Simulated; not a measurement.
# La2B2Te, a composed functional: a self-consistent calculation at fixed positions

Program: an electronic-structure code (development build), plane waves with its own PAW datasets. The cell is a known structure type with other elements put in, at an estimated volume. It was generated, and needn't be a real material.

## Input

Lengths are in Å, energies in eV and positions fractional. Keys for the starting density, mixing and convergence are left out.

```yaml
crystal:
  lattice:
    - [0.0, 4.050505, 0.0]
    - [4.050505, 0.0, 0.0]
    - [2.025253, 2.025253, -6.440628]
  atoms:
    - { symbol: La, position: [0.346, 0.346, 0.308] }
    - { symbol: La, position: [0.654, 0.654, 0.692] }
    - { symbol: B, position: [0.75, 0.25, 0.5] }
    - { symbol: B, position: [0.25, 0.75, 0.5] }
    - { symbol: Te, position: [0.0, 0.0, 0.0] }
kpoints:
  mp_grid: { grid: [5, 5, 3], shift: [0.0, 0.0, 0.0] }
magnetization:
  spin_polarized: false
scf:
  occupations: { method: fermi_dirac }
  lower_state_search: "off"
hamiltonian:
  pseudopotentials: { kind: paw }
  xc: { exchange: { b88: 0.83, pbe: 0.17 }, correlation: pbe }
basis:
  ecutwfc: 420
```

## Result

- Free energy: -19848.5917 eV per cell, -3969.7183 eV per atom (its zero depends on the PAW datasets)
- Energy extrapolated to zero smearing: -19848.5250 eV per cell
- Valence electrons: 44
- k-points at the start of the run: 24
- Spin: not polarised

Electrons near each atom are the smooth valence density's integral over a sphere (radii in Å: La 1.40, B 1.15, Te 1.40). The spheres may overlap, only waves up to 11 Å⁻¹ are summed, and the values aren't ionic charges.

| Atom | Electrons |
|---|---|
| La 1 | 8.61 |
| La 2 | 8.61 |
| B 3 | 2.81 |
| B 4 | 2.81 |
| Te 5 | 14.10 |

Long-wave Fourier components of the smooth valence density, as its integral over the cell times exp(-iG·r), in electrons:

| h k l | d, Å | Re | Im |
|---|---|---|---|
| 0 0 1 | 6.441 | 2.63 | 0.00 |
| 0 1 0 | 3.864 | 4.83 | 0.00 |
| 0 1 1 | 3.864 | 4.83 | 0.00 |
| 1 0 0 | 3.864 | 4.83 | 0.00 |
| 1 0 1 | 3.864 | 4.83 | 0.00 |
| 0 0 2 | 3.220 | 6.36 | 0.00 |
| 0 1 -1 | 2.946 | 16.9 | 0.00 |
| 1 0 -1 | 2.946 | 16.9 | 0.00 |
| 0 1 2 | 2.946 | 16.9 | 0.00 |
| 1 0 2 | 2.946 | 16.9 | 0.00 |
| 1 1 1 | 2.864 | 13.8 | 0.00 |
| 1 -1 0 | 2.864 | 13.8 | 0.00 |
| 1 1 0 | 2.617 | 8.13 | 0.00 |
| 1 1 2 | 2.617 | 8.12 | 0.00 |

This state isn't known to be the ground state.
